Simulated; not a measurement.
# Ir6Ga5B2, a composed functional: a self-consistent calculation at fixed positions

Program: an electronic-structure code (development build), plane waves with its own PAW datasets. The cell is a known structure type with other elements put in, at an estimated volume. It was generated, and needn't be a real material.

## Input

Lengths are in Å, energies in eV and positions fractional. Keys for the starting density, mixing and convergence are left out.

```yaml
crystal:
  lattice:
    - [6.141182, 0.0, 0.0]
    - [-3.070591, 5.318422, 0.0]
    - [0.0, 0.0, 5.211296]
  atoms:
    - { symbol: Ir, position: [0.2551, 0.0, 0.2545] }
    - { symbol: Ir, position: [0.7449, 0.7449, 0.7455] }
    - { symbol: Ir, position: [0.0, 0.2551, 0.2545] }
    - { symbol: Ir, position: [0.2551, 0.0, 0.7455] }
    - { symbol: Ir, position: [0.7449, 0.7449, 0.2545] }
    - { symbol: Ir, position: [0.0, 0.2551, 0.7455] }
    - { symbol: Ga, position: [0.3333, 0.6667, 0.5] }
    - { symbol: Ga, position: [0.6667, 0.3333, 0.5] }
    - { symbol: Ga, position: [0.0, 0.5968, 0.0] }
    - { symbol: Ga, position: [0.5968, 0.0, 0.0] }
    - { symbol: Ga, position: [0.4032, 0.4032, 0.0] }
    - { symbol: B, position: [0.0, 0.0, 0.0] }
    - { symbol: B, position: [0.0, 0.0, 0.5] }
kpoints:
  mp_grid: { grid: [4, 4, 4], shift: [0.0, 0.0, 0.0] }
magnetization:
  spin_polarized: false
scf:
  occupations: { method: fermi_dirac }
  lower_state_search: "off"
hamiltonian:
  pseudopotentials: { kind: paw }
  xc: { exchange: b88, correlation: pbe }
basis:
  ecutwfc: 420
```

## Result

- Free energy: -91126.2748 eV per cell, -7009.7134 eV per atom (its zero depends on the PAW datasets)
- Energy extrapolated to zero smearing: -91126.1735 eV per cell
- Valence electrons: 173
- k-points at the start of the run: 21
- Spin: not polarised

Electrons near each atom are the smooth valence density's integral over a sphere (radii in Å: Ir 1.40, Ga 1.40, B 1.15). The spheres may overlap, only waves up to 11 Å⁻¹ are summed, and the values aren't ionic charges.

| Atom | Electrons |
|---|---|
| Ir 1 | 16.69 |
| Ir 2 | 16.68 |
| Ir 3 | 16.69 |
| Ir 4 | 16.69 |
| Ir 5 | 16.68 |
| Ir 6 | 16.69 |
| Ga 7 | 12.17 |
| Ga 8 | 12.17 |
| Ga 9 | 12.61 |
| Ga 10 | 12.61 |
| Ga 11 | 12.61 |
| B 12 | 4.12 |
| B 13 | 4.24 |

Long-wave Fourier components of the smooth valence density, as its integral over the cell times exp(-iG·r), in electrons:

| h k l | d, Å | Re | Im |
|---|---|---|---|
| 0 1 0 | 5.318 | 12.6 | 0.00 |
| 1 0 0 | 5.318 | 12.6 | 0.00 |
| 1 -1 0 | 5.318 | 12.6 | 0.00 |
| 0 0 1 | 5.211 | 8.85 | 0.00 |
| 0 1 1 | 3.722 | 2.96 | 0.00 |
| 0 1 -1 | 3.722 | 2.96 | 0.00 |
| 1 0 1 | 3.722 | 2.96 | 0.00 |
| 1 0 -1 | 3.722 | 2.96 | 0.00 |
| 1 -1 1 | 3.722 | 2.97 | 0.00 |
| 1 -1 -1 | 3.722 | 2.97 | 0.00 |
| 1 1 0 | 3.071 | -12.3 | -22.9 |
| 2 -1 0 | 3.071 | -12.3 | 22.9 |
| 1 -2 0 | 3.071 | -12.3 | -22.9 |
| 0 2 0 | 2.659 | -9.22 | 0.00 |

This state isn't known to be the ground state.
